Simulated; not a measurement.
# Ni8P2Ag4, a composed functional +U: a self-consistent calculation at fixed positions

Program: an electronic-structure code (development build), plane waves with its own PAW datasets. The cell is disordered. It was generated, and needn't be a real material.

## Input

Lengths are in Å, energies in eV and positions fractional. Keys for the starting density, mixing and convergence are left out.

```yaml
crystal:
  lattice:
    - [6.613266, -0.035916, 0.829119]
    - [-0.472667, 5.791487, 0.198049]
    - [0.396089, -0.208405, 6.156005]
  atoms:
    - { symbol: Ni, position: [0.418765, 0.61647, 0.441846] }
    - { symbol: Ni, position: [0.044659, 0.651821, 0.594102] }
    - { symbol: Ni, position: [0.565613, 0.959551, 0.783543] }
    - { symbol: Ni, position: [0.951746, 0.379151, 0.112251] }
    - { symbol: P, position: [0.75883, 0.775192, 0.469713] }
    - { symbol: P, position: [0.373505, 0.250557, 0.06717] }
    - { symbol: Ag, position: [0.668371, 0.560879, 0.927887] }
    - { symbol: Ag, position: [0.600522, 0.984925, 0.203117] }
    - { symbol: Ag, position: [0.852484, 0.240552, 0.531831] }
    - { symbol: Ag, position: [0.954908, 0.991875, 0.875965] }
    - { symbol: Ni, position: [0.093897, 0.984089, 0.250533] }
    - { symbol: Ni, position: [0.279087, 0.642891, 0.086339] }
    - { symbol: Ni, position: [0.228223, 0.373398, 0.768746] }
    - { symbol: Ni, position: [0.298997, 0.011382, 0.552916] }
kpoints:
  mp_grid: { grid: [3, 3, 3], shift: [0.5, 0.5, 0.5] }
magnetization:
  spin_polarized: false
scf:
  occupations: { method: gaussian, width: 0.0288 }
  lower_state_search: "off"
hamiltonian:
  pseudopotentials: { kind: paw }
  xc: { exchange: { b88: 0.54, pbe: 0.46 }, correlation: pbesol }
  hubbard: { projectors: atomic, sites: [{ species: Ni, l: d, u_eff: 2.49 }] }
basis:
  ecutwfc: 420
```

## Result

- Free energy: -78736.8471 eV per cell, -5624.0605 eV per atom (its zero depends on the PAW datasets)
- Energy extrapolated to zero smearing: -78736.8441 eV per cell
- Valence electrons: 230
- k-points at the start of the run: 14
- Spin: not polarised

Electrons near each atom are the smooth valence density's integral over a sphere (radii in Å: Ni 1.38, P 1.39, Ag 1.40). The spheres may overlap, only waves up to 11 Å⁻¹ are summed, and the values aren't ionic charges.

| Atom | Electrons |
|---|---|
| Ni 1 | 17.44 |
| Ni 2 | 17.53 |
| Ni 3 | 17.49 |
| Ni 4 | 17.33 |
| P 5 | 4.43 |
| P 6 | 4.43 |
| Ag 7 | 18.02 |
| Ag 8 | 18.18 |
| Ag 9 | 18.05 |
| Ag 10 | 18.10 |
| Ni 11 | 17.49 |
| Ni 12 | 17.47 |
| Ni 13 | 17.54 |
| Ni 14 | 17.45 |

Eigenvalues of the Hubbard occupation matrices (for one spin):

- Ni 1 3d: 0.83 0.90 0.92 0.94 0.96
- Ni 2 3d: 0.85 0.91 0.92 0.94 0.96
- Ni 3 3d: 0.84 0.92 0.94 0.95 0.95
- Ni 4 3d: 0.87 0.89 0.93 0.94 0.95
- Ni 11 3d: 0.82 0.92 0.93 0.96 0.96
- Ni 12 3d: 0.85 0.90 0.93 0.94 0.95
- Ni 13 3d: 0.85 0.89 0.93 0.95 0.95
- Ni 14 3d: 0.85 0.90 0.92 0.94 0.96

Long-wave Fourier components of the smooth valence density, as its integral over the cell times exp(-iG·r), in electrons:

| h k l | d, Å | Re | Im |
|---|---|---|---|
| 1 0 0 | 6.524 | 12.3 | -14.9 |
| 0 0 1 | 6.062 | 2.56 | 9.79 |
| 0 1 0 | 5.794 | 12.7 | 10.8 |
| 1 0 1 | 4.927 | -3.42 | 16.3 |
| 1 -1 0 | 4.521 | -16.9 | 33.3 |
| 0 1 1 | 4.211 | -4.49 | -6.82 |
| 0 1 -1 | 4.166 | -16.0 | 3.09 |
| 1 1 0 | 4.165 | 7.39 | -13.1 |
| 1 0 -1 | 4.075 | 2.73 | 15.4 |
| 1 -1 1 | 3.857 | 18.9 | 24.7 |
| 1 1 1 | 3.658 | -21.3 | -21.7 |
| 1 -1 -1 | 3.429 | 11.8 | 0.76 |
| 2 0 0 | 3.262 | 10.2 | -3.41 |
| 1 1 -1 | 3.245 | 8.72 | 28.2 |

This state isn't known to be the ground state.
